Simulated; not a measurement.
# Pd3AuSn4Sr4, a composed functional: a self-consistent calculation at fixed positions

Program: an electronic-structure code (development build), plane waves with its own PAW datasets. The cell is a crystal's, with a point defect. It was generated, and needn't be a real material.

## Input

Lengths are in Å, energies in eV and positions fractional. Keys for the starting density, mixing and convergence are left out.

```yaml
crystal:
  lattice:
    - [8.273209, -0.133153, 0.05042]
    - [-0.080087, 4.850273, -0.071878]
    - [0.053934, -0.127833, 9.008231]
  atoms:
    - { symbol: Pd, position: [0.639024, 0.270197, 0.060383] }
    - { symbol: Pd, position: [0.859528, 0.757183, 0.564648] }
    - { symbol: Au, position: [0.155049, 0.251887, 0.440922] }
    - { symbol: Pd, position: [0.361691, 0.759485, 0.926484] }
    - { symbol: Sn, position: [0.264906, 0.24819, 0.111306] }
    - { symbol: Sn, position: [0.215713, 0.752117, 0.606509] }
    - { symbol: Sn, position: [0.779164, 0.243838, 0.391288] }
    - { symbol: Sn, position: [0.723595, 0.734497, 0.890025] }
    - { symbol: Sr, position: [0.515671, 0.249829, 0.691586] }
    - { symbol: Sr, position: [0.996727, 0.757794, 0.185165] }
    - { symbol: Sr, position: [0.011, 0.256026, 0.809407] }
    - { symbol: Sr, position: [0.497272, 0.751567, 0.30844] }
kpoints:
  mp_grid: { grid: [2, 4, 2], shift: [0.5, 0.5, 0.0] }
magnetization:
  spin_polarized: false
scf:
  occupations: { method: fermi_dirac, width: 0.0219 }
  lower_state_search: "off"
hamiltonian:
  pseudopotentials: { kind: paw }
  xc:
    exchange: { pbe: { weight: 1.0, kappa: 1.225, mu: 0.1274 } }
    correlation: pbesol
basis:
  ecutwfc: 420
```

## Result

- Free energy: -71566.2042 eV per cell, -5963.8503 eV per atom (its zero depends on the PAW datasets)
- Energy extrapolated to zero smearing: -71566.1982 eV per cell
- Valence electrons: 169
- k-points at the start of the run: 8
- Spin: not polarised

Electrons near each atom are the smooth valence density's integral over a sphere (radii in Å: Pd 1.40, Au 1.40, Sn 1.40, Sr 1.40). The spheres may overlap, only waves up to 11 Å⁻¹ are summed, and the values aren't ionic charges.

| Atom | Electrons |
|---|---|
| Pd 1 | 17.03 |
| Pd 2 | 17.04 |
| Au 3 | 17.71 |
| Pd 4 | 17.02 |
| Sn 5 | 12.17 |
| Sn 6 | 12.19 |
| Sn 7 | 12.16 |
| Sn 8 | 12.18 |
| Sr 9 | 7.98 |
| Sr 10 | 7.99 |
| Sr 11 | 7.99 |
| Sr 12 | 7.97 |

Long-wave Fourier components of the smooth valence density, as its integral over the cell times exp(-iG·r), in electrons:

| h k l | d, Å | Re | Im |
|---|---|---|---|
| 0 0 1 | 9.005 | -1.13 | 1.44 |
| 1 0 0 | 8.270 | 0.71 | -1.30 |
| 1 0 1 | 6.126 | -32.3 | 1.21 |
| 1 0 -1 | 6.057 | -31.1 | 2.00 |
| 0 1 0 | 4.847 | -0.74 | -0.52 |
| 0 0 2 | 4.503 | 30.1 | 0.89 |
| 0 1 -1 | 4.320 | 23.0 | 0.38 |
| 1 -1 0 | 4.242 | 2.63 | -2.53 |
| 0 1 1 | 4.218 | -27.8 | 0.23 |
| 2 0 0 | 4.135 | -26.9 | -3.26 |
| 1 1 0 | 4.124 | -0.22 | -1.92 |
| 1 0 2 | 3.973 | -5.23 | -3.58 |
| 1 0 -2 | 3.936 | 6.87 | 3.13 |
| 1 -1 1 | 3.884 | -8.50 | -4.16 |

This state isn't known to be the ground state.
